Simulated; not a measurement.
# YbP, PBE: a self-consistent calculation at fixed positions

Program: an electronic-structure code (development build), plane waves with its own PAW datasets. The cell is a known structure type with other elements put in, then strained and with its atoms displaced. It was generated, and needn't be a real material.

## Input

Lengths are in Å, energies in eV and positions fractional. Keys for the starting density, mixing and convergence are left out.

```yaml
crystal:
  lattice:
    - [0.065667, 2.821929, 2.822743]
    - [2.781, 0.005406, 2.883005]
    - [2.694469, 2.795659, 0.091938]
  atoms:
    - { symbol: Yb, position: [0.986697, 0.035776, 0.983525] }
    - { symbol: P, position: [0.459305, 0.498898, 0.514418] }
kpoints:
  mp_grid: { grid: [6, 6, 6], shift: [0.5, 0.0, 0.0] }
magnetization:
  spin_polarized: false
scf:
  occupations: { method: fermi_dirac }
  lower_state_search: "off"
hamiltonian:
  pseudopotentials: { kind: paw }
  xc: pbe
basis:
  ecutwfc: 420
```

## Result

- Free energy: -14553.0131 eV per cell, -7276.5065 eV per atom (its zero depends on the PAW datasets)
- Energy extrapolated to zero smearing: -14552.9422 eV per cell
- Valence electrons: 29
- k-points at the start of the run: 108
- Spin: not polarised

Electrons near each atom are the smooth valence density's integral over a sphere (radii in Å: Yb 1.40, P 1.39). The spheres may overlap, only waves up to 11 Å⁻¹ are summed, and the values aren't ionic charges.

| Atom | Electrons |
|---|---|
| Yb 1 | 22.11 |
| P 2 | 4.64 |

Long-wave Fourier components of the smooth valence density, as its integral over the cell times exp(-iG·r), in electrons:

| h k l | d, Å | Re | Im |
|---|---|---|---|
| 1 1 1 | 3.262 | 15.0 | -1.04 |
| 0 1 0 | 3.255 | 14.6 | -3.86 |
| 1 0 0 | 3.159 | 14.8 | 0.88 |
| 0 0 1 | 3.120 | 14.7 | 1.93 |
| 1 0 1 | 2.806 | 17.0 | 3.18 |
| 1 1 0 | 2.804 | 17.0 | -1.78 |
| 0 1 1 | 2.702 | 16.6 | -1.96 |
| 1 2 1 | 2.002 | 11.7 | -3.02 |
| 2 1 1 | 1.995 | 12.1 | 0.67 |
| 0 1 -1 | 1.972 | 11.3 | -3.73 |
| 1 -1 0 | 1.954 | 11.2 | 3.55 |
| 1 1 2 | 1.938 | 11.6 | 0.77 |
| 1 0 -1 | 1.894 | 11.3 | -0.16 |
| 2 2 1 | 1.716 | 9.75 | -1.73 |

This state isn't known to be the ground state.
